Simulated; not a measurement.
# Ga4Te4Cl4, PBE: a self-consistent calculation at fixed positions

Program: an electronic-structure code (development build), plane waves with its own PAW datasets. The cell is a crystal's, with a point defect. It was generated, and needn't be a real material.

## Input

Lengths are in Å, energies in eV and positions fractional. Keys for the starting density, mixing and convergence are left out.

```yaml
crystal:
  lattice:
    - [5.917377, 0.021701, 0.055634]
    - [0.053644, 14.53805, -0.020112]
    - [0.038807, -0.005675, 4.060368]
  atoms:
    - { symbol: Ga, position: [0.033277, 0.323784, 0.969423] }
    - { symbol: Te, position: [0.958009, 0.701396, 0.019571] }
    - { symbol: Ga, position: [0.499884, 0.192857, 0.509318] }
    - { symbol: Ga, position: [0.468159, 0.823466, 0.511802] }
    - { symbol: Cl, position: [0.271088, 0.427012, 0.032383] }
    - { symbol: Cl, position: [0.740797, 0.561943, 0.993699] }
    - { symbol: Cl, position: [0.738803, 0.071595, 0.508036] }
    - { symbol: Cl, position: [0.231916, 0.933526, 0.475634] }
    - { symbol: Te, position: [0.239707, 0.158709, 0.983217] }
    - { symbol: Te, position: [0.744657, 0.843352, 0.00159] }
    - { symbol: Te, position: [0.755618, 0.340033, 0.481025] }
    - { symbol: Ga, position: [0.262983, 0.643735, 0.486916] }
kpoints:
  mp_grid: { grid: [3, 2, 5], shift: [0.5, 0.0, 0.0] }
magnetization:
  spin_polarized: false
scf:
  occupations: { method: fermi_dirac }
  lower_state_search: "off"
hamiltonian:
  pseudopotentials: { kind: paw }
  xc: pbe
basis:
  ecutwfc: 420
```

## Result

- Free energy: -47373.9383 eV per cell, -3947.8282 eV per atom (its zero depends on the PAW datasets)
- Energy extrapolated to zero smearing: -47373.9089 eV per cell
- Valence electrons: 144
- k-points at the start of the run: 16
- Spin: not polarised

Electrons near each atom are the smooth valence density's integral over a sphere (radii in Å: Ga 1.40, Te 1.40, Cl 1.28). The spheres may overlap, only waves up to 11 Å⁻¹ are summed, and the values aren't ionic charges.

| Atom | Electrons |
|---|---|
| Ga 1 | 12.28 |
| Te 2 | 14.26 |
| Ga 3 | 12.15 |
| Ga 4 | 12.20 |
| Cl 5 | 6.28 |
| Cl 6 | 6.18 |
| Cl 7 | 6.20 |
| Cl 8 | 6.27 |
| Te 9 | 14.17 |
| Te 10 | 14.31 |
| Te 11 | 14.19 |
| Ga 12 | 11.70 |

Long-wave Fourier components of the smooth valence density, as its integral over the cell times exp(-iG·r), in electrons:

| h k l | d, Å | Re | Im |
|---|---|---|---|
| 0 1 0 | 14.538 | 0.57 | -0.94 |
| 0 2 0 | 7.269 | -39.0 | 4.78 |
| 1 0 0 | 5.917 | 0.62 | 0.96 |
| 1 1 0 | 5.494 | -21.2 | 0.11 |
| 1 -1 0 | 5.466 | -10.7 | -2.54 |
| 0 3 0 | 4.846 | -2.39 | 0.39 |
| 1 2 0 | 4.605 | -25.3 | -1.27 |
| 1 -2 0 | 4.572 | 20.9 | -2.89 |
| 0 0 1 | 4.060 | 1.94 | -0.45 |
| 0 1 -1 | 3.913 | -11.4 | 1.23 |
| 0 1 1 | 3.907 | -4.45 | 5.54 |
| 1 3 0 | 3.763 | 40.0 | -4.12 |
| 1 -3 0 | 3.735 | 32.2 | 9.75 |
| 0 4 0 | 3.634 | -33.2 | -2.71 |

This state isn't known to be the ground state.
